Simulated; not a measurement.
# Mg2Ba2Ge2, BLYP: a self-consistent calculation at fixed positions

Program: an electronic-structure code (development build), plane waves with its own PAW datasets. The cell is strained, with displaced atoms. It was generated, and needn't be a real material.

## Input

Lengths are in Å, energies in eV and positions fractional. Keys for the starting density, mixing and convergence are left out.

```yaml
crystal:
  lattice:
    - [4.922681, -0.000149, -0.027677]
    - [-0.000149, 4.881597, -0.154702]
    - [-0.047241, -0.264061, 7.779596]
  atoms:
    - { symbol: Mg, position: [0.001182, 0.0029, 0.013813] }
    - { symbol: Mg, position: [0.513638, 0.543039, 0.992162] }
    - { symbol: Ba, position: [0.513228, 0.979732, 0.648775] }
    - { symbol: Ba, position: [0.02349, 0.521173, 0.346557] }
    - { symbol: Ge, position: [0.488808, 0.00574, 0.18742] }
    - { symbol: Ge, position: [0.984101, 0.513151, 0.789944] }
kpoints:
  mp_grid: { grid: [4, 4, 3], shift: [0.5, 0.0, 0.0] }
magnetization:
  spin_polarized: false
scf:
  occupations: { method: fermi_dirac, width: 0.0115 }
  lower_state_search: "off"
hamiltonian:
  pseudopotentials: { kind: paw }
  xc: blyp
basis:
  ecutwfc: 420
```

## Result

- Free energy: -24403.6528 eV per cell, -4067.2755 eV per atom (its zero depends on the PAW datasets)
- Energy extrapolated to zero smearing: -24403.6527 eV per cell
- Valence electrons: 68
- k-points at the start of the run: 24
- Spin: not polarised

Electrons near each atom are the smooth valence density's integral over a sphere (radii in Å: Mg 1.40, Ba 1.40, Ge 1.40). The spheres may overlap, only waves up to 11 Å⁻¹ are summed, and the values aren't ionic charges.

| Atom | Electrons |
|---|---|
| Mg 1 | 8.87 |
| Mg 2 | 8.91 |
| Ba 3 | 7.37 |
| Ba 4 | 7.37 |
| Ge 5 | 12.92 |
| Ge 6 | 12.86 |

Long-wave Fourier components of the smooth valence density, as the integral over the cell of the density times exp(-iG·r), in electrons:

| h k l | d, Å | Re | Im |
|---|---|---|---|
| 0 0 1 | 7.767 | 17.4 | 0.13 |
| 1 0 0 | 4.922 | -0.06 | 0.62 |
| 0 1 0 | 4.873 | 0.35 | 4.29 |
| 0 1 -1 | 4.256 | 3.11 | 15.4 |
| 1 0 -1 | 4.180 | 1.54 | -11.1 |
| 1 0 1 | 4.136 | -4.31 | 12.6 |
| 0 1 1 | 4.011 | 0.31 | -12.8 |
| 0 0 2 | 3.884 | -5.52 | -3.23 |
| 1 -1 0 | 3.464 | -14.5 | -0.63 |
| 1 1 0 | 3.462 | -15.0 | -2.39 |
| 1 1 -1 | 3.229 | 11.3 | -2.63 |
| 1 -1 1 | 3.210 | 12.8 | -0.39 |
| 0 1 -2 | 3.139 | 2.92 | 21.7 |
| 1 -1 -1 | 3.120 | 12.2 | 0.55 |

This state isn't known to be the ground state.
